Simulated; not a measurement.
# As4Nb5Pd4, PBE: a self-consistent calculation at fixed positions

Program: an electronic-structure code (development build), plane waves with its own PAW datasets. The cell is disordered. It was generated, and needn't be a real material.

## Input

Lengths are in Å, energies in eV and positions fractional. Keys for the starting density, mixing and convergence are left out.

```yaml
crystal:
  lattice:
    - [5.828589, -0.120456, -0.395639]
    - [0.166108, 6.49674, 0.563259]
    - [-0.573484, 0.138645, 6.073899]
  atoms:
    - { symbol: As, position: [0.30384, 0.064313, 0.192474] }
    - { symbol: As, position: [0.572981, 0.789312, 0.263539] }
    - { symbol: As, position: [0.750303, 0.564509, 0.062988] }
    - { symbol: As, position: [0.658662, 0.211561, 0.278316] }
    - { symbol: Nb, position: [0.389132, 0.893625, 0.84917] }
    - { symbol: Nb, position: [0.940707, 0.44619, 0.50054] }
    - { symbol: Nb, position: [0.028341, 0.015753, 0.483344] }
    - { symbol: Nb, position: [0.42461, 0.45879, 0.46958] }
    - { symbol: Pd, position: [0.755087, 0.747618, 0.690362] }
    - { symbol: Pd, position: [0.964396, 0.025746, 0.91209] }
    - { symbol: Pd, position: [0.610167, 0.262436, 0.87199] }
    - { symbol: Pd, position: [0.112166, 0.729707, 0.21297] }
    - { symbol: Nb, position: [0.228899, 0.47796, 0.921734] }
kpoints:
  mp_grid: { grid: [3, 3, 3], shift: [0.5, 0.5, 0.0] }
magnetization:
  spin_polarized: false
scf:
  occupations: { method: fermi_dirac, width: 0.0425 }
  lower_state_search: "off"
hamiltonian:
  pseudopotentials: { kind: paw }
  xc: pbe
basis:
  ecutwfc: 420
```

## Result

- Free energy: -70072.1728 eV per cell, -5390.1671 eV per atom (its zero depends on the PAW datasets)
- Energy extrapolated to zero smearing: -70072.1312 eV per cell
- Valence electrons: 197
- k-points at the start of the run: 14
- Spin: not polarised

Electrons near each atom are the smooth valence density's integral over a sphere (radii in Å: As 1.40, Nb 1.40, Pd 1.40). The spheres may overlap, only waves up to 11 Å⁻¹ are summed, and the values aren't ionic charges.

| Atom | Electrons |
|---|---|
| As 1 | 14.75 |
| As 2 | 14.52 |
| As 3 | 14.47 |
| As 4 | 14.62 |
| Nb 5 | 11.40 |
| Nb 6 | 11.42 |
| Nb 7 | 11.40 |
| Nb 8 | 11.35 |
| Pd 9 | 17.53 |
| Pd 10 | 17.53 |
| Pd 11 | 17.57 |
| Pd 12 | 17.74 |
| Nb 13 | 11.20 |

Long-wave Fourier components of the smooth valence density, as its integral over the cell times exp(-iG·r), in electrons:

| h k l | d, Å | Re | Im |
|---|---|---|---|
| 0 1 0 | 6.486 | 6.60 | 11.2 |
| 0 0 1 | 5.987 | 19.6 | -13.9 |
| 1 0 0 | 5.766 | -3.30 | 16.5 |
| 0 1 1 | 4.656 | 14.0 | -2.83 |
| 1 0 -1 | 4.538 | 7.88 | -8.35 |
| 1 1 0 | 4.345 | 9.91 | 0.68 |
| 1 -1 0 | 4.274 | 5.22 | -22.0 |
| 0 1 -1 | 4.181 | 3.40 | -0.17 |
| 1 0 1 | 3.852 | -17.6 | 3.36 |
| 1 -1 -1 | 3.844 | 4.97 | -32.9 |
| 1 1 -1 | 3.604 | 11.5 | 2.75 |
| 1 1 1 | 3.435 | 0.90 | -0.58 |
| 0 2 0 | 3.243 | -0.81 | -4.80 |
| 1 -1 1 | 3.201 | -19.6 | 6.40 |

This state isn't known to be the ground state.
